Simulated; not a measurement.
# Na2O2Pd, PBE: a self-consistent calculation at fixed positions

Program: an electronic-structure code (development build), plane waves with its own PAW datasets. The cell is a known structure type with other elements put in, then strained and with its atoms displaced. It was generated, and needn't be a real material.

## Input

Lengths are in Å, energies in eV and positions fractional. Keys for the starting density, mixing and convergence are left out.

```yaml
crystal:
  lattice:
    - [0.075248, 3.140516, 0.024021]
    - [4.618299, 0.110616, -0.121513]
    - [2.473826, 1.588645, -5.081606]
  atoms:
    - { symbol: Na, position: [0.29595, 0.328256, 0.394883] }
    - { symbol: Na, position: [0.647246, 0.671864, 0.64866] }
    - { symbol: O, position: [0.360782, 0.86965, 0.283312] }
    - { symbol: O, position: [0.628659, 0.138883, 0.699474] }
    - { symbol: Pd, position: [0.023356, 0.999731, 0.99038] }
kpoints:
  mp_grid: { grid: [6, 5, 4], shift: [0.0, 0.5, 0.5] }
magnetization:
  spin_polarized: false
scf:
  occupations: { method: fermi_dirac }
  lower_state_search: "off"
hamiltonian:
  pseudopotentials: { kind: paw }
  xc: pbe
basis:
  ecutwfc: 420
```

## Result

- Free energy: -11080.6881 eV per cell, -2216.1376 eV per atom (its zero depends on the PAW datasets)
- Energy extrapolated to zero smearing: -11080.6873 eV per cell
- Valence electrons: 48
- k-points at the start of the run: 60
- Spin: not polarised

Electrons near each atom are the smooth valence density's integral over a sphere (radii in Å: Na 1.40, O 0.95, Pd 1.40). The spheres may overlap, only waves up to 11 Å⁻¹ are summed, and the values aren't ionic charges.

| Atom | Electrons |
|---|---|
| Na 1 | 8.54 |
| Na 2 | 8.41 |
| O 3 | 5.55 |
| O 4 | 5.60 |
| Pd 5 | 17.25 |

Long-wave Fourier components of the smooth valence density, as its integral over the cell times exp(-iG·r), in electrons:

| h k l | d, Å | Re | Im |
|---|---|---|---|
| 0 0 1 | 5.027 | 1.39 | 2.24 |
| 0 1 1 | 4.276 | 15.6 | 1.68 |
| 0 1 0 | 4.110 | 14.0 | -0.18 |
| 1 0 0 | 3.010 | -0.41 | -2.97 |
| 1 0 1 | 2.981 | 2.35 | -1.61 |
| 0 1 2 | 2.780 | 13.8 | -2.44 |
| 1 1 1 | 2.654 | 14.8 | -0.86 |
| 0 1 -1 | 2.646 | 15.0 | 1.63 |
| 1 -1 0 | 2.537 | 14.2 | 0.25 |
| 0 0 2 | 2.514 | 2.95 | 0.56 |
| 1 1 2 | 2.363 | 2.70 | 1.04 |
| 1 1 0 | 2.332 | 3.23 | -2.49 |
| 1 0 -1 | 2.310 | 26.1 | 1.47 |
| 0 2 1 | 2.305 | 26.9 | -1.01 |

This state isn't known to be the ground state.
